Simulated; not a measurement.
# Cu4O8Ga4, PBE +U: a self-consistent calculation at fixed positions

Program: an electronic-structure code (development build), plane waves with its own PAW datasets. The cell matches entry 1531589 of the Crystallography Open Database, at 0.987 times its volume per atom.

## Input

Lengths are in Å, energies in eV and positions fractional. Keys for the starting density, mixing and convergence are left out.

```yaml
crystal:
  lattice:
    - [1.49879169, 2.59598087, 0.0]
    - [4.49637506, -2.59598087, 0.0]
    - [0.0, 0.0, 11.38992083]
  atoms:
    - { symbol: Cu, position: [0.0, 0.3333, 0.25] }
    - { symbol: Cu, position: [0.5, 0.8333, 0.25] }
    - { symbol: Cu, position: [0.49995, 0.16665, 0.75] }
    - { symbol: Cu, position: [0.99995, 0.66665, 0.75] }
    - { symbol: O, position: [0.0, 0.3333, 0.0882] }
    - { symbol: O, position: [0.5, 0.8333, 0.0882] }
    - { symbol: O, position: [0.49995, 0.16665, 0.5882] }
    - { symbol: O, position: [0.99995, 0.66665, 0.5882] }
    - { symbol: O, position: [0.0, 0.3333, 0.4118] }
    - { symbol: O, position: [0.5, 0.8333, 0.4118] }
    - { symbol: O, position: [5.0e-05, 0.66665, 0.9118] }
    - { symbol: O, position: [0.50005, 0.16665, 0.9118] }
    - { symbol: Ga, position: [0.0, 0.0, 0.0] }
    - { symbol: Ga, position: [0.5, 0.5, 0.0] }
    - { symbol: Ga, position: [0.0, 0.0, 0.5] }
    - { symbol: Ga, position: [0.5, 0.5, 0.5] }
kpoints:
  mp_grid: { grid: [6, 4, 2], shift: [0.0, 0.5, 0.0] }
magnetization:
  spin_polarized: true
scf:
  occupations: { method: fermi_dirac, width: 0.1481 }
hamiltonian:
  pseudopotentials: { kind: paw }
  xc: pbe
  hubbard:
    projectors: all-electron-ortho-atomic
    sites: [{ species: Cu, l: d, u_eff: 3.57 }]
basis:
  ecutwfc: 420
```

## Result

- Free energy: -46171.3835 eV per cell, -2885.7115 eV per atom (its zero depends on the PAW datasets)
- Energy extrapolated to zero smearing: -46171.3814 eV per cell
- Valence electrons: 176
- k-points at the start of the run: 24
- Spin: collinear, with every site's spin moment under 0.01 μB

Electrons near each atom are the smooth valence density's integral over a sphere (radii in Å: Cu 1.40, O 0.95, Ga 1.40). The spheres may overlap, only waves up to 11 Å⁻¹ are summed, and the values aren't ionic charges.

| Atom | Electrons |
|---|---|
| Cu 1 | 18.95 |
| Cu 2 | 18.95 |
| Cu 3 | 18.95 |
| Cu 4 | 18.95 |
| O 5 | 5.76 |
| O 6 | 5.76 |
| O 7 | 5.76 |
| O 8 | 5.76 |
| O 9 | 5.76 |
| O 10 | 5.76 |
| O 11 | 5.76 |
| O 12 | 5.76 |
| Ga 13 | 12.79 |
| Ga 14 | 12.79 |
| Ga 15 | 12.79 |
| Ga 16 | 12.79 |

Long-wave Fourier components of the smooth valence density, as the integral over the cell of the density times exp(-iG·r), in electrons:

| h k l | d, Å | Re | Im |
|---|---|---|---|
| 0 0 2 | 5.695 | -4.43 | 0.00 |
| 0 0 4 | 2.848 | 71.3 | 0.00 |
| 1 1 0 | 2.596 | -9.99 | -0.01 |
| 0 2 0 | 2.596 | -9.99 | -0.01 |
| 1 -1 0 | 2.596 | -9.97 | 0.00 |
| 1 1 1 | 2.531 | -60.6 | -0.01 |
| 1 1 -1 | 2.531 | 60.6 | 0.02 |
| 0 2 1 | 2.531 | 60.6 | 0.02 |
| 0 2 -1 | 2.531 | -60.6 | -0.02 |
| 1 -1 1 | 2.531 | 60.6 | 0.00 |
| 1 -1 -1 | 2.531 | -60.6 | 0.00 |
| 1 1 2 | 2.362 | 50.4 | 0.01 |
| 1 1 -2 | 2.362 | 50.4 | 0.00 |
| 0 2 2 | 2.362 | 50.4 | 0.01 |

This state isn't known to be the ground state.
